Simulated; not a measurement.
# Bi2Te4K2, a composed functional: a self-consistent calculation at fixed positions

Program: an electronic-structure code (development build), plane waves with its own PAW datasets. The cell is a known structure type with other elements put in, at an estimated volume. It was generated, and needn't be a real material.

## Input

Lengths are in Å, energies in eV and positions fractional. Keys for the starting density, mixing and convergence are left out.

```yaml
crystal:
  lattice:
    - [-4.281902, 4.281902, 3.713997]
    - [4.281902, -4.281902, 3.713997]
    - [4.281902, 4.281902, -3.713997]
  atoms:
    - { symbol: Bi, position: [0.75, 0.25, 0.5] }
    - { symbol: Bi, position: [0.25, 0.75, 0.5] }
    - { symbol: Te, position: [0.677, 0.177, 0.854] }
    - { symbol: Te, position: [0.177, 0.323, 0.5] }
    - { symbol: Te, position: [0.323, 0.823, 0.146] }
    - { symbol: Te, position: [0.823, 0.677, 0.5] }
    - { symbol: K, position: [0.25, 0.25, 0.0] }
    - { symbol: K, position: [0.75, 0.75, 0.0] }
kpoints:
  mp_grid: { grid: [3, 3, 3], shift: [0.5, 0.5, 0.5] }
magnetization:
  spin_polarized: false
scf:
  occupations: { method: fermi_dirac }
  lower_state_search: "off"
hamiltonian:
  pseudopotentials: { kind: paw }
  xc: { exchange: slater, correlation: pbe }
basis:
  ecutwfc: 420
```

## Result

- Free energy: -54001.3419 eV per cell, -6750.1677 eV per atom (its zero depends on the PAW datasets)
- Energy extrapolated to zero smearing: -54001.3225 eV per cell
- Valence electrons: 112
- k-points at the start of the run: 6
- Spin: not polarised

Electrons near each atom are the smooth valence density's integral over a sphere (radii in Å: Bi 1.40, Te 1.40, K 1.40). The spheres may overlap, only waves up to 11 Å⁻¹ are summed, and the values aren't ionic charges.

| Atom | Electrons |
|---|---|
| Bi 1 | 12.88 |
| Bi 2 | 12.88 |
| Te 3 | 14.13 |
| Te 4 | 14.13 |
| Te 5 | 14.13 |
| Te 6 | 14.13 |
| K 7 | 7.81 |
| K 8 | 7.81 |

Long-wave Fourier components of the smooth valence density, as the integral over the cell of the density times exp(-iG·r), in electrons:

| h k l | d, Å | Re | Im |
|---|---|---|---|
| 0 0 1 | 6.056 | -20.7 | 0.00 |
| 1 -1 0 | 6.056 | -20.7 | 0.00 |
| 1 -1 1 | 4.282 | 4.65 | 0.00 |
| 1 -1 -1 | 4.282 | 4.65 | 0.00 |
| 1 1 -1 | 3.714 | 13.3 | 0.00 |
| 2 -1 -1 | 3.404 | -29.6 | 0.00 |
| 0 1 1 | 3.404 | 29.6 | 0.00 |
| 0 1 -2 | 3.404 | -29.6 | 0.00 |
| 1 0 1 | 3.404 | -29.6 | 0.00 |
| 1 0 -2 | 3.404 | 29.6 | 0.00 |
| 1 -2 0 | 3.404 | -29.6 | 0.00 |
| 1 -2 1 | 3.404 | 29.6 | 0.00 |
| 2 -1 0 | 3.404 | 29.6 | 0.00 |
| 0 2 -1 | 3.166 | -1.64 | 0.00 |

This state isn't known to be the ground state.
